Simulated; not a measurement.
# HInGaCa, PBE: a self-consistent calculation at fixed positions

Program: an electronic-structure code (development build), plane waves with its own PAW datasets. The cell is a known structure type with other elements put in, then strained and with its atoms displaced. It was generated, and needn't be a real material.

## Input

Lengths are in Å, energies in eV and positions fractional. Keys for the starting density, mixing and convergence are left out.

```yaml
crystal:
  lattice:
    - [2.273886, 3.752053, -0.085129]
    - [-2.023565, 3.60753, -0.08936]
    - [0.004793, -0.114128, 4.876754]
  atoms:
    - { symbol: H, position: [0.605612, 0.703921, 0.92442] }
    - { symbol: In, position: [0.29814, 0.370869, 0.480423] }
    - { symbol: Ga, position: [0.686836, 0.676247, 0.643452] }
    - { symbol: Ca, position: [0.004702, 0.021995, 0.021743] }
kpoints:
  mp_grid: { grid: [5, 5, 4], shift: [0.5, 0.0, 0.5] }
magnetization:
  spin_polarized: false
scf:
  occupations: { method: fermi_dirac }
  lower_state_search: "off"
hamiltonian:
  pseudopotentials: { kind: paw }
  xc: pbe
basis:
  ecutwfc: 420
```

## Result

- Free energy: -11213.7335 eV per cell, -2803.4334 eV per atom (its zero depends on the PAW datasets)
- Energy extrapolated to zero smearing: -11213.6959 eV per cell
- Valence electrons: 37
- k-points at the start of the run: 50
- Spin: not polarised

Electrons near each atom are the smooth valence density's integral over a sphere (radii in Å: H 0.66, In 1.40, Ga 1.40, Ca 1.40). The spheres may overlap, only waves up to 11 Å⁻¹ are summed, and the values aren't ionic charges.

| Atom | Electrons |
|---|---|
| H 1 | 0.77 |
| In 2 | 11.68 |
| Ga 3 | 12.54 |
| Ca 4 | 8.44 |

Long-wave Fourier components of the smooth valence density, as its integral over the cell times exp(-iG·r), in electrons:

| h k l | d, Å | Re | Im |
|---|---|---|---|
| 0 0 1 | 4.873 | -8.85 | 6.81 |
| 1 0 0 | 3.818 | -0.64 | 1.01 |
| 1 1 0 | 3.670 | -4.81 | -1.67 |
| 0 1 0 | 3.599 | -4.39 | 2.42 |
| 1 0 -1 | 3.036 | 17.3 | 5.63 |
| 1 1 -1 | 3.001 | 6.16 | 1.29 |
| 1 0 1 | 2.976 | 1.69 | -1.31 |
| 0 1 -1 | 2.933 | 20.1 | 3.49 |
| 1 1 1 | 2.867 | 18.3 | -8.46 |
| 0 1 1 | 2.859 | 5.20 | -3.15 |
| 0 0 2 | 2.436 | 8.88 | -7.04 |
| 2 1 0 | 2.190 | 16.7 | -1.70 |
| 1 -1 0 | 2.145 | 16.3 | 2.54 |
| 1 1 -2 | 2.075 | 8.31 | 1.81 |

This state isn't known to be the ground state.
